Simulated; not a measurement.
# F4Sc4, PBE: a self-consistent calculation at fixed positions

Program: an electronic-structure code (development build), plane waves with its own PAW datasets. The cell is a known structure type with other elements put in, then strained and with its atoms displaced. It was generated, and needn't be a real material.

## Input

Lengths are in Å, energies in eV and positions fractional. Keys for the starting density, mixing and convergence are left out.

```yaml
crystal:
  lattice:
    - [3.397912, 0.100449, 0.01]
    - [-1.611964, 2.972812, 0.030707]
    - [0.033202, 0.136889, 11.755393]
  atoms:
    - { symbol: F, position: [0.329269, 0.660138, 0.246441] }
    - { symbol: F, position: [0.673004, 0.341654, 0.748337] }
    - { symbol: F, position: [0.005953, 0.007955, 0.995788] }
    - { symbol: F, position: [0.99552, 0.013636, 0.498125] }
    - { symbol: Sc, position: [0.333247, 0.666446, 0.622642] }
    - { symbol: Sc, position: [0.674172, 0.326909, 0.120016] }
    - { symbol: Sc, position: [0.337788, 0.675944, 0.880441] }
    - { symbol: Sc, position: [0.669988, 0.338522, 0.382887] }
kpoints:
  mp_grid: { grid: [6, 6, 2], shift: [0.5, 0.5, 0.5] }
magnetization:
  spin_polarized: false
scf:
  occupations: { method: fermi_dirac, width: 0.0849 }
  lower_state_search: "off"
hamiltonian:
  pseudopotentials: { kind: paw }
  xc: pbe
basis:
  ecutwfc: 420
```

## Result

- Free energy: -11779.7128 eV per cell, -1472.4641 eV per atom (its zero depends on the PAW datasets)
- Energy extrapolated to zero smearing: -11779.5985 eV per cell
- Valence electrons: 72
- k-points at the start of the run: 36
- Spin: not polarised

Electrons near each atom are the smooth valence density's integral over a sphere (radii in Å: F 0.96, Sc 1.40). The spheres may overlap, only waves up to 11 Å⁻¹ are summed, and the values aren't ionic charges.

| Atom | Electrons |
|---|---|
| F 1 | 6.67 |
| F 2 | 6.67 |
| F 3 | 6.70 |
| F 4 | 6.69 |
| Sc 5 | 9.52 |
| Sc 6 | 9.51 |
| Sc 7 | 9.53 |
| Sc 8 | 9.52 |

Long-wave Fourier components of the smooth valence density, as its integral over the cell times exp(-iG·r), in electrons:

| h k l | d, Å | Re | Im |
|---|---|---|---|
| 0 0 1 | 11.753 | 0.09 | 0.35 |
| 0 0 2 | 5.876 | 2.46 | 0.02 |
| 0 0 3 | 3.918 | -0.22 | -0.22 |
| 1 0 0 | 3.035 | -6.98 | 0.27 |
| 0 1 0 | 3.018 | -7.55 | -0.51 |
| 1 0 1 | 2.950 | 5.41 | -0.81 |
| 0 1 1 | 2.940 | -5.38 | 0.57 |
| 0 0 4 | 2.938 | -3.32 | 2.48 |
| 1 0 -1 | 2.927 | -5.43 | -0.24 |
| 0 1 -1 | 2.907 | 6.27 | 0.32 |
| 1 -1 0 | 2.887 | -7.51 | 0.85 |
| 1 -1 -1 | 2.809 | 4.27 | -0.24 |
| 1 -1 1 | 2.799 | -5.22 | 0.09 |
| 1 0 2 | 2.714 | 14.0 | 0.55 |

This state isn't known to be the ground state.
